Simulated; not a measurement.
# HgSr2N, r2SCAN: a self-consistent calculation at fixed positions

Program: an electronic-structure code (development build), plane waves with its own PAW datasets. The cell is a known structure type with other elements put in, at an estimated volume. It was generated, and needn't be a real material.

## Input

Lengths are in Å, energies in eV and positions fractional. Keys for the starting density, mixing and convergence are left out.

```yaml
crystal:
  lattice:
    - [1.914725, 3.316399, 0.0]
    - [-1.914725, 3.316399, 0.0]
    - [-1.914725, 1.105463, 7.357149]
  atoms:
    - { symbol: Hg, position: [0.0, 0.0, 0.0] }
    - { symbol: Sr, position: [0.2764, 0.4472, 0.8292] }
    - { symbol: Sr, position: [0.7236, 0.5528, 0.1708] }
    - { symbol: "N", position: [0.5, 0.0, 0.5] }
kpoints:
  mp_grid: { grid: [6, 6, 3], shift: [0.0, 0.0, 0.0] }
magnetization:
  spin_polarized: false
scf:
  occupations: { method: fermi_dirac }
  lower_state_search: "off"
hamiltonian:
  pseudopotentials: { kind: paw }
  xc: r2scan
basis:
  ecutwfc: 500
```

## Result

- Free energy: -21312.9018 eV per cell, -5328.2254 eV per atom (its zero depends on the PAW datasets)
- Energy extrapolated to zero smearing: -21312.8149 eV per cell
- Valence electrons: 45
- k-points at the start of the run: 34
- Spin: not polarised

Electrons near each atom are the smooth valence density's integral over a sphere (radii in Å: Hg 1.40, Sr 1.40, N 1.02). The spheres may overlap, only waves up to 11 Å⁻¹ are summed, and the values aren't ionic charges.

| Atom | Electrons |
|---|---|
| Hg 1 | 19.37 |
| Sr 2 | 8.51 |
| Sr 3 | 8.51 |
| N 4 | 4.26 |

Long-wave Fourier components of the smooth valence density, as its integral over the cell times exp(-iG·r), in electrons:

| h k l | d, Å | Re | Im |
|---|---|---|---|
| 0 0 1 | 7.357 | 21.5 | 0.00 |
| 0 0 2 | 3.679 | 12.3 | 0.00 |
| 0 1 1 | 3.280 | 8.02 | 0.00 |
| 1 1 0 | 3.280 | 8.02 | 0.00 |
| 1 0 0 | 3.280 | 8.02 | 0.00 |
| 0 1 0 | 3.176 | 7.23 | 0.00 |
| 1 1 1 | 3.176 | 7.23 | 0.00 |
| 1 0 -1 | 3.176 | 7.23 | 0.00 |
| 1 1 -1 | 2.842 | 21.8 | 0.00 |
| 0 1 2 | 2.842 | 21.8 | 0.00 |
| 1 0 1 | 2.842 | 21.8 | 0.00 |
| 0 1 -1 | 2.651 | 2.45 | 0.00 |
| 1 1 2 | 2.651 | 2.45 | 0.00 |
| 1 0 -2 | 2.651 | 2.45 | 0.00 |

This state isn't known to be the ground state.
